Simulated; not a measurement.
# NaBi3, a composed functional: a self-consistent calculation at fixed positions

Program: an electronic-structure code (development build), plane waves with its own PAW datasets. The cell is a known structure type with other elements put in, at an estimated volume. It was generated, and needn't be a real material.

## Input

Lengths are in Å, energies in eV and positions fractional. Keys for the starting density, mixing and convergence are left out.

```yaml
crystal:
  lattice:
    - [4.915975, 0.0, 0.0]
    - [0.0, 4.915975, 0.0]
    - [0.0, 0.0, 4.915975]
  atoms:
    - { symbol: Na, position: [0.0, 0.0, 0.0] }
    - { symbol: Bi, position: [0.0, 0.5, 0.5] }
    - { symbol: Bi, position: [0.5, 0.0, 0.5] }
    - { symbol: Bi, position: [0.5, 0.5, 0.0] }
kpoints:
  mp_grid: { grid: [2, 2, 2], shift: [0, 0, 0] }
magnetization:
  spin_polarized: false
scf:
  occupations: { method: fermi_dirac }
hamiltonian:
  pseudopotentials: { kind: paw }
  xc: { exchange: pbe, correlation: pbe, exx: { coeff: 0.447 } }
basis:
  ecutwfc: 420
```

## Result

The hybrid ran on the mesh above. Its free energy and density were then corrected to a 4×4×4 mesh, by adding the change that a PBE run showed between the two meshes.

- Free energy: -38679.9491 eV per cell, -9669.9873 eV per atom (its zero depends on the PAW datasets)
- Valence electrons: 54
- k-points at the start of the run: 4
- Spin: not polarised

Electrons near each atom are the smooth valence density's integral over a sphere (radii in Å: Na 1.40, Bi 1.40). The spheres may overlap, only waves up to 11 Å⁻¹ are summed, and the values aren't ionic charges.

| Atom | Electrons |
|---|---|
| Na 1 | 8.24 |
| Bi 2 | 12.74 |
| Bi 3 | 12.74 |
| Bi 4 | 12.74 |

Long-wave Fourier components of the smooth valence density, as its integral over the cell times exp(-iG·r), in electrons:

| h k l | d, Å | Re | Im |
|---|---|---|---|
| 0 0 1 | 4.916 | -3.76 | 0.00 |
| 0 1 0 | 4.916 | -3.76 | 0.00 |
| 1 0 0 | 4.916 | -3.76 | 0.00 |
| 0 1 1 | 3.476 | -2.09 | 0.00 |
| 0 1 -1 | 3.476 | -2.09 | 0.00 |
| 1 0 1 | 3.476 | -2.09 | 0.00 |
| 1 0 -1 | 3.476 | -2.09 | 0.00 |
| 1 1 0 | 3.476 | -2.09 | 0.00 |
| 1 -1 0 | 3.476 | -2.09 | 0.00 |
| 1 1 1 | 2.838 | 28.7 | 0.00 |
| 1 1 -1 | 2.838 | 28.7 | 0.00 |
| 1 -1 1 | 2.838 | 28.7 | 0.00 |
| 1 -1 -1 | 2.838 | 28.7 | 0.00 |
| 0 0 2 | 2.458 | 24.3 | 0.00 |

This state isn't known to be the ground state.
